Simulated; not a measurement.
# Bi4Pd2O8Al, r2SCAN +U: a self-consistent calculation at fixed positions

Program: an electronic-structure code (development build), plane waves with its own PAW datasets. The cell is a crystal's, with a point defect. It was generated, and needn't be a real material.

## Input

Lengths are in Å, energies in eV and positions fractional. Keys for the starting density, mixing and convergence are left out.

```yaml
crystal:
  lattice:
    - [0.116851, -0.040358, 6.076294]
    - [4.617654, -4.669189, 3.152855]
    - [4.366216, 4.534603, -2.982334]
  atoms:
    - { symbol: Bi, position: [0.331658, 0.862544, 0.503152] }
    - { symbol: Bi, position: [0.182586, 0.503733, 0.860064] }
    - { symbol: Bi, position: [0.678248, 0.14347, 0.496285] }
    - { symbol: Bi, position: [0.805464, 0.507699, 0.135175] }
    - { symbol: Pd, position: [0.178956, 0.988937, 0.997816] }
    - { symbol: Pd, position: [0.648913, 0.998155, 0.998959] }
    - { symbol: O, position: [0.250906, 0.109474, 0.310188] }
    - { symbol: O, position: [0.369991, 0.687926, 0.108298] }
    - { symbol: O, position: [0.066654, 0.885784, 0.698208] }
    - { symbol: O, position: [0.921565, 0.305463, 0.890227] }
    - { symbol: O, position: [0.742609, 0.699121, 0.893474] }
    - { symbol: O, position: [0.858409, 0.873773, 0.310415] }
    - { symbol: O, position: [0.567492, 0.298513, 0.098707] }
    - { symbol: O, position: [0.450077, 0.104792, 0.683304] }
    - { symbol: Al, position: [0.835659, 0.857004, 0.75801] }
kpoints:
  mp_grid: { grid: [4, 3, 3], shift: [0.0, 0.5, 0.0] }
magnetization:
  spin_polarized: false
scf:
  occupations: { method: fermi_dirac }
  lower_state_search: "off"
hamiltonian:
  pseudopotentials: { kind: paw }
  xc: r2scan
  hubbard:
    projectors: all-electron-ortho-atomic
    sites: [{ species: Pd, l: d, u: 4.45, j: 0.77 }]
total_charge: -1
basis:
  ecutwfc: 500
```

## Result

- Free energy: -68679.8213 eV per cell, -4578.6548 eV per atom (its zero depends on the PAW datasets)
- Energy extrapolated to zero smearing: -68679.7342 eV per cell
- Valence electrons: 148
- k-points at the start of the run: 19
- Spin: not polarised

Electrons near each atom are the smooth valence density's integral over a sphere (radii in Å: Bi 1.40, Pd 1.40, O 0.95, Al 1.40). The spheres may overlap, only waves up to 11 Å⁻¹ are summed, and the values aren't ionic charges.

| Atom | Electrons |
|---|---|
| Bi 1 | 12.78 |
| Bi 2 | 12.84 |
| Bi 3 | 12.73 |
| Bi 4 | 12.72 |
| Pd 5 | 17.58 |
| Pd 6 | 17.70 |
| O 7 | 5.61 |
| O 8 | 5.64 |
| O 9 | 5.81 |
| O 10 | 5.60 |
| O 11 | 5.72 |
| O 12 | 5.59 |
| O 13 | 5.61 |
| O 14 | 5.68 |
| Al 15 | 3.66 |

Eigenvalues of the Hubbard occupation matrices (for one spin):

- Pd 5 4d: 0.60 0.92 0.99 0.99 0.99
- Pd 6 4d: 0.64 0.91 0.98 0.99 0.99

Long-wave Fourier components of the smooth valence density, as its integral over the cell times exp(-iG·r), in electrons:

| h k l | d, Å | Re | Im |
|---|---|---|---|
| 0 1 0 | 6.507 | 34.1 | 4.13 |
| 0 0 1 | 6.319 | 33.1 | 2.77 |
| 1 1 0 | 5.121 | -1.88 | -0.58 |
| 1 1 -1 | 5.090 | 2.51 | -1.72 |
| 1 0 0 | 5.033 | -4.48 | 1.85 |
| 1 0 -1 | 4.944 | -1.94 | -1.01 |
| 0 1 -1 | 4.580 | -8.89 | 0.50 |
| 0 1 1 | 4.488 | -10.8 | 2.84 |
| 1 2 -1 | 3.461 | -18.3 | -9.36 |
| 1 2 0 | 3.450 | 14.8 | 6.39 |
| 1 1 1 | 3.376 | -17.0 | -9.52 |
| 1 -1 0 | 3.370 | -19.8 | -11.7 |
| 1 0 1 | 3.369 | 15.6 | 10.1 |
| 1 1 -2 | 3.349 | 16.9 | 7.02 |

This state isn't known to be the ground state.
